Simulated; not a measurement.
# Ga2B2O6, r2SCAN: a self-consistent calculation at fixed positions

Program: an electronic-structure code (development build), plane waves with its own PAW datasets. The cell matches entry 1520321 of the Crystallography Open Database, at 1.048 times its volume per atom.

## Input

Lengths are in Å, energies in eV and positions fractional. Keys for the starting density, mixing and convergence are left out.

```yaml
crystal:
  lattice:
    - [2.31927748, 1.33903365, 4.80066412]
    - [-2.31927748, 1.33903365, 4.80066412]
    - [0.0, -2.67806731, 4.80066412]
  atoms:
    - { symbol: Ga, position: [0.0, 0.0, 0.0] }
    - { symbol: Ga, position: [0.5, 0.5, 0.5] }
    - { symbol: B, position: [0.25, 0.25, 0.25] }
    - { symbol: B, position: [0.75, 0.75, 0.75] }
    - { symbol: O, position: [0.55201, 0.25, 0.94799] }
    - { symbol: O, position: [0.94799, 0.55201, 0.25] }
    - { symbol: O, position: [0.25, 0.94799, 0.55201] }
    - { symbol: O, position: [0.44799, 0.75, 0.05201] }
    - { symbol: O, position: [0.05201, 0.44799, 0.75] }
    - { symbol: O, position: [0.75, 0.05201, 0.44799] }
kpoints:
  mp_grid: { grid: [5, 5, 5], shift: [0.0, 0.0, 0.0] }
magnetization:
  spin_polarized: false
scf:
  occupations: { method: fermi_dirac }
  lower_state_search: "off"
hamiltonian:
  pseudopotentials: { kind: paw }
  xc: r2scan
basis:
  ecutwfc: 500
```

## Result

- Free energy: -11312.8356 eV per cell, -1131.2836 eV per atom (its zero depends on the PAW datasets)
- Energy extrapolated to zero smearing: -11312.8356 eV per cell
- Valence electrons: 68
- k-points at the start of the run: 19
- Spin: not polarised

Electrons near each atom are the smooth valence density's integral over a sphere (radii in Å: Ga 1.40, B 1.15, O 0.95). The spheres may overlap, only waves up to 11 Å⁻¹ are summed, and the values aren't ionic charges.

| Atom | Electrons |
|---|---|
| Ga 1 | 12.50 |
| Ga 2 | 12.50 |
| B 3 | 5.02 |
| B 4 | 5.02 |
| O 5 | 5.94 |
| O 6 | 5.94 |
| O 7 | 5.94 |
| O 8 | 5.94 |
| O 9 | 5.94 |
| O 10 | 5.94 |

Long-wave Fourier components of the smooth valence density, as its integral over the cell times exp(-iG·r), in electrons:

| h k l | d, Å | Re | Im |
|---|---|---|---|
| 1 1 0 | 3.508 | 12.9 | 0.00 |
| 0 1 1 | 3.508 | 12.9 | 0.00 |
| 1 0 1 | 3.508 | 12.9 | 0.00 |
| 1 1 2 | 2.681 | 21.7 | 0.00 |
| 1 2 1 | 2.681 | 21.7 | 0.00 |
| 2 1 1 | 2.681 | 21.7 | 0.00 |
| 2 2 2 | 2.400 | -8.56 | 0.00 |
| 0 1 -1 | 2.319 | 6.26 | 0.00 |
| 1 0 -1 | 2.319 | 6.26 | 0.00 |
| 1 -1 0 | 2.319 | 6.26 | 0.00 |
| 1 2 0 | 2.088 | 16.3 | 0.00 |
| 0 1 2 | 2.088 | 16.3 | 0.00 |
| 1 0 2 | 2.088 | -16.3 | 0.00 |
| 2 1 0 | 2.088 | -16.3 | 0.00 |

This state isn't known to be the ground state.
